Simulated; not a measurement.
# Sb4Na4Ti4O2, PBE +U: a self-consistent calculation at fixed positions

Program: an electronic-structure code (development build), plane waves with its own PAW datasets. The cell matches entry 1521710 of the Crystallography Open Database, at 1.027 times its volume per atom.

## Input

Lengths are in Å, energies in eV and positions fractional. Keys for the starting density, mixing and convergence are left out.

```yaml
crystal:
  lattice:
    - [-4.18950697, 4.18950697, 16.70508707]
    - [2.09475349, -2.09475349, 8.35254354]
    - [2.09475349, 2.09475349, -8.35254354]
  atoms:
    - { symbol: Sb, position: [0.060745, 0.12149, 0.0] }
    - { symbol: Sb, position: [0.560745, 0.12149, 0.0] }
    - { symbol: Sb, position: [0.439255, 0.87851, 0.0] }
    - { symbol: Sb, position: [0.939255, 0.87851, 0.0] }
    - { symbol: Na, position: [0.1594, 0.3188, 0.0] }
    - { symbol: Na, position: [0.6594, 0.3188, 0.0] }
    - { symbol: Na, position: [0.3406, 0.6812, 0.0] }
    - { symbol: Na, position: [0.8406, 0.6812, 0.0] }
    - { symbol: Ti, position: [0.25, 0.0, 0.5] }
    - { symbol: Ti, position: [0.75, 0.0, 0.5] }
    - { symbol: Ti, position: [0.0, 0.5, 0.5] }
    - { symbol: Ti, position: [0.5, 0.5, 0.5] }
    - { symbol: O, position: [0.25, 0.5, 0.0] }
    - { symbol: O, position: [0.75, 0.5, 0.0] }
kpoints:
  mp_grid: { grid: [3, 5, 6], shift: [0.5, 0.5, 0.0] }
magnetization:
  spin_polarized: true
scf:
  occupations: { method: fermi_dirac, width: 0.0554 }
hamiltonian:
  pseudopotentials: { kind: paw }
  xc: pbe
  hubbard:
    projectors: all-electron-ortho-atomic
    sites: [{ species: Ti, l: d, u_eff: 2.91 }]
basis:
  ecutwfc: 420
```

## Result

- Free energy: -43017.7503 eV per cell, -3072.6965 eV per atom (its zero depends on the PAW datasets)
- Energy extrapolated to zero smearing: -43017.7413 eV per cell
- Valence electrons: 156
- k-points at the start of the run: 46
- Spin: collinear
- Total spin moment of the cell: about 4.0 μB

Electrons near each atom are the smooth valence density's integral over a sphere (radii in Å: Sb 1.40, Na 1.40, Ti 1.40, O 0.95). The spheres may overlap, only waves up to 11 Å⁻¹ are summed, and the values aren't ionic charges. The spin moments are the program's own, from other spheres that don't overlap.

| Atom | Electrons | Spin moment, μB |
|---|---|---|
| Sb 1 | 13.28 | -0.11 |
| Sb 2 | 13.28 | -0.11 |
| Sb 3 | 13.28 | -0.11 |
| Sb 4 | 13.28 | -0.11 |
| Na 5 | 8.29 | -0.01 |
| Na 6 | 8.29 | -0.01 |
| Na 7 | 8.29 | -0.01 |
| Na 8 | 8.29 | -0.01 |
| Ti 9 | 10.95 | 0.79 |
| Ti 10 | 10.95 | 0.79 |
| Ti 11 | 10.95 | 0.80 |
| Ti 12 | 10.95 | 0.80 |
| O 13 | 5.73 | -0.06 |
| O 14 | 5.73 | -0.06 |

Long-wave Fourier components of the smooth valence density, as its integral over the cell times exp(-iG·r), in electrons:

| h k l | d, Å | Re | Im |
|---|---|---|---|
| 2 1 -1 | 8.352 | 36.2 | 0.00 |
| 4 2 -2 | 4.176 | -3.43 | 0.00 |
| 0 1 0 | 4.064 | 9.48 | 0.00 |
| 2 0 -1 | 4.064 | 9.48 | 0.00 |
| 0 1 -1 | 4.064 | 9.48 | 0.00 |
| 2 0 0 | 4.064 | 9.48 | 0.00 |
| 2 2 -1 | 3.348 | -8.30 | 0.00 |
| 4 1 -2 | 3.348 | -8.29 | 0.00 |
| 2 2 -2 | 3.348 | -8.29 | 0.00 |
| 4 1 -1 | 3.348 | -8.29 | 0.00 |
| 0 0 1 | 2.962 | 41.9 | 0.00 |
| 2 -1 0 | 2.962 | 41.9 | 0.00 |
| 0 2 -1 | 2.792 | -34.1 | 0.00 |
| 2 1 -2 | 2.792 | -34.1 | 0.00 |

This state isn't known to be the ground state.
